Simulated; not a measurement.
# O8Pt2In2, r2SCAN with spin-orbit coupling: a self-consistent calculation at fixed positions

Program: an electronic-structure code (development build), plane waves with its own PAW datasets. The cell is a known structure type with other elements put in, then strained and with its atoms displaced. It was generated, and needn't be a real material.

## Input

Lengths are in Å, energies in eV and positions fractional. Keys for the starting density, mixing and convergence are left out.

```yaml
crystal:
  lattice:
    - [4.811541, 0.00649, 0.014441]
    - [0.00776, 5.503716, 0.028474]
    - [-0.11235, 0.025247, 5.098772]
  atoms:
    - { symbol: O, position: [0.247162, 0.110798, 0.610573] }
    - { symbol: O, position: [0.739462, 0.107003, 0.941011] }
    - { symbol: O, position: [0.764969, 0.879994, 0.388477] }
    - { symbol: O, position: [0.267019, 0.855981, 0.08994] }
    - { symbol: O, position: [0.285285, 0.380564, 0.057532] }
    - { symbol: O, position: [0.718872, 0.399278, 0.434915] }
    - { symbol: O, position: [0.74646, 0.59712, 0.946589] }
    - { symbol: O, position: [0.304741, 0.632645, 0.56204] }
    - { symbol: Pt, position: [0.504389, 0.666493, 0.239242] }
    - { symbol: Pt, position: [0.538726, 0.346296, 0.759235] }
    - { symbol: In, position: [0.012599, 0.171162, 0.257077] }
    - { symbol: In, position: [0.006784, 0.775734, 0.765515] }
kpoints:
  mp_grid: { grid: [4, 3, 4], shift: [0.5, 0.5, 0.0] }
magnetization:
  noncollinear: true
  spin_orbit: true
scf:
  occupations: { method: fermi_dirac, width: 0.1308 }
hamiltonian:
  pseudopotentials: { kind: paw_fr }
  xc: r2scan
basis:
  ecutwfc: 500
```

## Result

- Free energy: -40765.0081 eV per cell, -3397.0840 eV per atom (its zero depends on the PAW datasets)
- Energy extrapolated to zero smearing: -40764.8358 eV per cell
- Valence electrons: 110
- k-points at the start of the run: 24
- Spin: spinor wavefunctions, with every site's spin moment under 0.01 μB

Electrons near each atom are the smooth valence density's integral over a sphere (radii in Å: O 0.95, Pt 1.40, In 1.40). The spheres may overlap, only waves up to 11 Å⁻¹ are summed, and the values aren't ionic charges.

| Atom | Electrons |
|---|---|
| O 1 | 5.63 |
| O 2 | 5.74 |
| O 3 | 5.74 |
| O 4 | 5.92 |
| O 5 | 5.75 |
| O 6 | 5.80 |
| O 7 | 5.91 |
| O 8 | 5.79 |
| Pt 9 | 18.19 |
| Pt 10 | 17.69 |
| In 11 | 11.76 |
| In 12 | 11.98 |

Long-wave Fourier components of the smooth valence density, as its integral over the cell times exp(-iG·r), in electrons:

| h k l | d, Å | Re | Im |
|---|---|---|---|
| 0 1 0 | 5.503 | -9.88 | 3.05 |
| 0 0 1 | 5.099 | 3.83 | -1.17 |
| 1 0 0 | 4.811 | -12.6 | 2.91 |
| 0 1 1 | 3.759 | 6.57 | -3.10 |
| 0 1 -1 | 3.721 | -8.26 | 3.82 |
| 1 1 0 | 3.627 | 23.3 | -2.70 |
| 1 -1 0 | 3.617 | 18.3 | -3.07 |
| 1 0 -1 | 3.533 | -0.32 | 0.41 |
| 1 0 1 | 3.466 | -1.45 | 1.00 |
| 1 -1 -1 | 2.980 | -33.5 | 4.26 |
| 1 1 -1 | 2.966 | 26.7 | 2.01 |
| 1 1 1 | 2.945 | -28.7 | 3.58 |
| 1 -1 1 | 2.921 | 31.6 | -5.20 |
| 0 2 0 | 2.752 | -15.2 | -2.81 |

This state isn't known to be the ground state.
